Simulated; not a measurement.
# As4O6KN3, PBE: a self-consistent calculation at fixed positions

Program: an electronic-structure code (development build), plane waves with its own PAW datasets. The cell is disordered. It was generated, and needn't be a real material.

## Input

Lengths are in Å, energies in eV and positions fractional. Keys for the starting density, mixing and convergence are left out.

```yaml
crystal:
  lattice:
    - [6.494656, -1.074142, -1.051557]
    - [0.106687, 5.484971, 0.577949]
    - [0.4859, -0.551476, 6.455817]
  atoms:
    - { symbol: As, position: [0.344325, 0.267161, 0.623504] }
    - { symbol: As, position: [0.889983, 0.00398, 0.347338] }
    - { symbol: As, position: [0.269642, 0.105789, 0.067577] }
    - { symbol: As, position: [0.030267, 0.887856, 0.73687] }
    - { symbol: O, position: [0.179647, 0.571657, 0.977807] }
    - { symbol: O, position: [0.728473, 0.249289, 0.626933] }
    - { symbol: O, position: [0.884311, 0.11756, 0.98752] }
    - { symbol: O, position: [0.339468, 0.7175, 0.257142] }
    - { symbol: O, position: [0.19621, 0.634875, 0.527559] }
    - { symbol: O, position: [0.154103, 0.373432, 0.306929] }
    - { symbol: K, position: [0.669463, 0.559524, 0.006346] }
    - { symbol: "N", position: [0.394796, 0.851516, 0.738843] }
    - { symbol: "N", position: [0.531906, 0.98221, 0.446086] }
    - { symbol: "N", position: [0.673625, 0.578163, 0.478581] }
kpoints:
  mp_grid: { grid: [3, 4, 3], shift: [0.5, 0.5, 0.0] }
magnetization:
  spin_polarized: false
scf:
  occupations: { method: fermi_dirac }
  lower_state_search: "off"
hamiltonian:
  pseudopotentials: { kind: paw }
  xc: pbe
basis:
  ecutwfc: 420
```

## Result

- Free energy: -25485.5580 eV per cell, -1820.3970 eV per atom (its zero depends on the PAW datasets)
- Energy extrapolated to zero smearing: -25485.3718 eV per cell
- Valence electrons: 120
- k-points at the start of the run: 18
- Spin: not polarised

Electrons near each atom are the smooth valence density's integral over a sphere (radii in Å: As 1.40, O 0.95, K 1.40, N 1.02). The spheres may overlap, only waves up to 11 Å⁻¹ are summed, and the values aren't ionic charges.

| Atom | Electrons |
|---|---|
| As 1 | 13.41 |
| As 2 | 13.41 |
| As 3 | 13.40 |
| As 4 | 13.57 |
| O 5 | 5.22 |
| O 6 | 5.24 |
| O 7 | 5.32 |
| O 8 | 5.19 |
| O 9 | 5.25 |
| O 10 | 5.28 |
| K 11 | 7.81 |
| N 12 | 4.22 |
| N 13 | 4.19 |
| N 14 | 4.15 |

Long-wave Fourier components of the smooth valence density, as its integral over the cell times exp(-iG·r), in electrons:

| h k l | d, Å | Re | Im |
|---|---|---|---|
| 1 0 0 | 6.568 | 8.49 | -20.0 |
| 0 0 1 | 6.481 | -8.12 | 3.78 |
| 0 1 0 | 5.447 | 18.2 | -5.21 |
| 1 0 -1 | 4.778 | 0.57 | -3.81 |
| 1 -1 0 | 4.559 | 18.0 | -3.07 |
| 1 0 1 | 4.464 | 7.12 | -5.72 |
| 0 1 1 | 4.191 | -1.47 | 0.60 |
| 0 1 -1 | 4.149 | 0.15 | 0.75 |
| 1 1 0 | 3.903 | 11.2 | 7.42 |
| 1 -1 -1 | 3.830 | -18.4 | -6.01 |
| 1 -1 1 | 3.635 | 22.3 | -6.83 |
| 1 1 -1 | 3.393 | 5.65 | -23.1 |
| 1 1 1 | 3.296 | -9.12 | -12.7 |
| 2 0 0 | 3.284 | -17.0 | 9.93 |

This state isn't known to be the ground state.
